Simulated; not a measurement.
# F3KNb, LDA with spin-orbit coupling: a self-consistent calculation at fixed positions

Program: an electronic-structure code (development build), plane waves with its own PAW datasets. The cell is a known structure type with other elements put in, then strained and with its atoms displaced. It was generated, and needn't be a real material.

## Input

Lengths are in Å, energies in eV and positions fractional. Keys for the starting density, mixing and convergence are left out.

```yaml
crystal:
  lattice:
    - [4.249471, 0.095607, 0.150896]
    - [0.095607, 4.276913, 0.017397]
    - [0.150896, 0.017397, 4.167606]
  atoms:
    - { symbol: F, position: [0.492344, 0.012134, 0.992405] }
    - { symbol: F, position: [0.004034, 0.488829, 0.009843] }
    - { symbol: F, position: [0.000302, 0.006693, 0.500323] }
    - { symbol: K, position: [0.507146, 0.506563, 0.505838] }
    - { symbol: Nb, position: [0.999217, 0.995295, 0.983355], spin: 1, spin_axis: [-0.94851, 0.09563, -0.30198] }
kpoints:
  mp_grid: { grid: [4, 4, 4], shift: [0.5, 0.5, 0.5] }
magnetization:
  noncollinear: true
  spin_orbit: true
scf:
  occupations: { method: fermi_dirac }
hamiltonian:
  pseudopotentials: { kind: paw_fr }
  xc: lda
basis:
  ecutwfc: 420
```

## Result

- Free energy: -8323.4068 eV per cell, -1664.6814 eV per atom (its zero depends on the PAW datasets)
- Energy extrapolated to zero smearing: -8323.3545 eV per cell
- Valence electrons: 43
- k-points at the start of the run: 64
- Spin: spinor wavefunctions
- Total spin moment of the cell: about (-0.9, 0.3, 1.8) μB

Electrons near each atom are the smooth valence density's integral over a sphere (radii in Å: F 0.96, K 1.40, Nb 1.40). The spheres may overlap, only waves up to 11 Å⁻¹ are summed, and the values aren't ionic charges. The spin moments are the program's own, under a smooth weight round each atom that overlaps its neighbours', so an atom can show some of a neighbour's spin and they needn't add up to the total.

| Atom | Electrons | Spin moment (x, y, z), μB |
|---|---|---|
| F 1 | 6.72 | -0.09, 0.03, 0.17 |
| F 2 | 6.71 | -0.09, 0.03, 0.17 |
| F 3 | 6.74 | -0.10, 0.03, 0.19 |
| K 4 | 7.83 | -0.01, 0.00, 0.02 |
| Nb 5 | 11.64 | -0.55, 0.15, 1.04 |

Long-wave Fourier components of the smooth valence density, as its integral over the cell times exp(-iG·r), in electrons:

| h k l | d, Å | Re | Im |
|---|---|---|---|
| 0 1 0 | 4.274 | 8.90 | -0.63 |
| 1 0 0 | 4.238 | 8.88 | -0.13 |
| 0 0 1 | 4.160 | 8.77 | 1.09 |
| 1 0 1 | 3.081 | 6.66 | -0.64 |
| 1 1 0 | 3.078 | 6.65 | -0.53 |
| 0 1 1 | 2.990 | 6.31 | 0.57 |
| 0 1 -1 | 2.972 | 6.31 | -1.70 |
| 1 -1 0 | 2.945 | 6.26 | -0.12 |
| 1 0 -1 | 2.868 | 5.92 | -0.50 |
| 1 1 1 | 2.544 | -13.3 | 1.53 |
| 1 -1 1 | 2.457 | -12.9 | 0.34 |
| 1 1 -1 | 2.411 | -12.9 | -0.13 |
| 1 -1 -1 | 2.353 | -12.7 | -1.17 |
| 0 2 0 | 2.137 | 20.1 | -0.41 |

This state isn't known to be the ground state.
